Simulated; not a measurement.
# SnPb, revPBE: a self-consistent calculation at fixed positions

Program: an electronic-structure code (development build), plane waves with its own PAW datasets. The cell is a known structure type with other elements put in, at an estimated volume. It was generated, and needn't be a real material.

## Input

Lengths are in Å, energies in eV and positions fractional. Keys for the starting density, mixing and convergence are left out.

```yaml
crystal:
  lattice:
    - [0.0, 2.796382, 2.796382]
    - [2.796382, 0.0, 2.796382]
    - [2.796382, 2.796382, 0.0]
  atoms:
    - { symbol: Sn, position: [0.0, 0.0, 0.0] }
    - { symbol: Pb, position: [0.5, 0.5, 0.5] }
kpoints:
  mp_grid: { grid: [6, 6, 6], shift: [0.0, 0.0, 0.0] }
magnetization:
  spin_polarized: false
scf:
  occupations: { method: fermi_dirac }
  lower_state_search: "off"
hamiltonian:
  pseudopotentials: { kind: paw }
  xc: revpbe
basis:
  ecutwfc: 420
```

## Result

- Free energy: -17945.4118 eV per cell, -8972.7059 eV per atom (its zero depends on the PAW datasets)
- Energy extrapolated to zero smearing: -17945.3957 eV per cell
- Valence electrons: 28
- k-points at the start of the run: 16
- Spin: not polarised

Electrons near each atom are the smooth valence density's integral over a sphere (radii in Å: Sn 1.40, Pb 1.40). The spheres may overlap, only waves up to 11 Å⁻¹ are summed, and the values aren't ionic charges.

| Atom | Electrons |
|---|---|
| Sn 1 | 12.55 |
| Pb 2 | 12.39 |

Long-wave Fourier components of the smooth valence density, as its integral over the cell times exp(-iG·r), in electrons:

| h k l | d, Å | Re | Im |
|---|---|---|---|
| 0 1 0 | 3.229 | 0.61 | 0.00 |
| 1 0 0 | 3.229 | 0.61 | 0.00 |
| 0 0 1 | 3.229 | 0.61 | 0.00 |
| 1 1 1 | 3.229 | 0.61 | 0.00 |
| 0 1 1 | 2.796 | 14.6 | 0.00 |
| 1 0 1 | 2.796 | 14.6 | 0.00 |
| 1 1 0 | 2.796 | 14.6 | 0.00 |
| 1 -1 0 | 1.977 | 9.24 | 0.00 |
| 0 1 -1 | 1.977 | 9.24 | 0.00 |
| 1 0 -1 | 1.977 | 9.24 | 0.00 |
| 1 2 1 | 1.977 | 9.24 | 0.00 |
| 2 1 1 | 1.977 | 9.24 | 0.00 |
| 1 1 2 | 1.977 | 9.24 | 0.00 |
| 1 -1 1 | 1.686 | 1.02 | 0.00 |

This state isn't known to be the ground state.
